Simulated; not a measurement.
# Br4Yb4O4, r2SCAN: a self-consistent calculation at fixed positions

Program: an electronic-structure code (development build), plane waves with its own PAW datasets. The cell is a slab in vacuum. It was generated, and needn't be a real material.

## Input

Lengths are in Å, energies in eV and positions fractional. Keys for the starting density, mixing and convergence are left out.

```yaml
crystal:
  lattice:
    - [8.531908, 0.0, 0.0]
    - [-0.25758, 3.985627, 0.0]
    - [0.0, 0.0, 22.685329]
  atoms:
    - { symbol: Br, position: [0.696853, 0.033879, 0.126131] }
    - { symbol: Br, position: [0.682188, 0.0365, 0.286639] }
    - { symbol: Br, position: [0.329807, 0.512721, 0.04429] }
    - { symbol: Br, position: [0.349502, 0.550406, 0.207735] }
    - { symbol: Yb, position: [0.142393, 0.03984, 0.12119], spin: 1.0 }
    - { symbol: Yb, position: [0.126544, 0.011124, 0.293717], spin: 1.0 }
    - { symbol: Yb, position: [0.880701, 0.4802, 0.041116], spin: 1.0 }
    - { symbol: Yb, position: [0.881897, 0.53753, 0.205664], spin: 1.0 }
    - { symbol: O, position: [0.99039, 0.026339, 0.03559] }
    - { symbol: O, position: [0.99948, 0.994506, 0.20642] }
    - { symbol: O, position: [0.019529, 0.505605, 0.120222] }
    - { symbol: O, position: [0.017693, 0.504367, 0.288145] }
kpoints:
  mp_grid: { grid: [2, 5, 1], shift: [0.0, 0.5, 0.0] }
magnetization:
  spin_polarized: true
scf:
  occupations: { method: methfessel_paxton, width: 0.0222 }
hamiltonian:
  pseudopotentials: { kind: paw }
  xc: r2scan
basis:
  ecutwfc: 500
```

## Result

- Free energy: -68687.1574 eV per cell, -5723.9298 eV per atom (its zero depends on the PAW datasets)
- Energy extrapolated to zero smearing: -68687.1574 eV per cell
- Valence electrons: 148
- k-points at the start of the run: 6
- Spin: collinear
- Total spin moment of the cell: about 4.0 μB

Electrons near each atom are the smooth valence density's integral over a sphere (radii in Å: Br 1.40, Yb 1.40, O 0.95). The spheres may overlap, only waves up to 11 Å⁻¹ are summed, and the values aren't ionic charges. The spin moments are the program's own, from other spheres that don't overlap.

| Atom | Electrons | Spin moment, μB |
|---|---|---|
| Br 1 | 6.12 | 0.03 |
| Br 2 | 6.03 | 0.16 |
| Br 3 | 6.06 | 0.10 |
| Br 4 | 6.05 | 0.04 |
| Yb 5 | 21.88 | 0.87 |
| Yb 6 | 21.96 | 0.65 |
| Yb 7 | 22.04 | 0.73 |
| Yb 8 | 22.05 | 0.90 |
| O 9 | 5.67 | 0.17 |
| O 10 | 5.79 | 0.07 |
| O 11 | 5.78 | 0.06 |
| O 12 | 5.69 | 0.15 |

Long-wave Fourier components of the smooth valence density, as the integral over the cell of the density times exp(-iG·r), in electrons:

| h k l | d, Å | Re | Im |
|---|---|---|---|
| 0 0 1 | 22.685 | 62.5 | -105 |
| 0 0 2 | 11.343 | -29.0 | -54.1 |
| 1 0 0 | 8.514 | 74.5 | -2.99 |
| 1 0 1 | 7.971 | 25.2 | -46.5 |
| 1 0 -1 | 7.971 | 37.9 | 59.0 |
| 0 0 3 | 7.562 | 0.78 | -1.78 |
| 1 0 2 | 6.809 | -10.0 | -18.4 |
| 1 0 -2 | 6.809 | -17.6 | 34.6 |
| 0 0 4 | 5.671 | 15.6 | -29.1 |
| 1 0 3 | 5.654 | 0.42 | -1.72 |
| 1 0 -3 | 5.654 | 4.41 | -0.05 |
| 1 0 4 | 4.720 | -2.00 | -0.33 |
| 1 0 -4 | 4.720 | 21.0 | 32.3 |
| 0 0 5 | 4.537 | -14.1 | -23.5 |

This state isn't known to be the ground state.
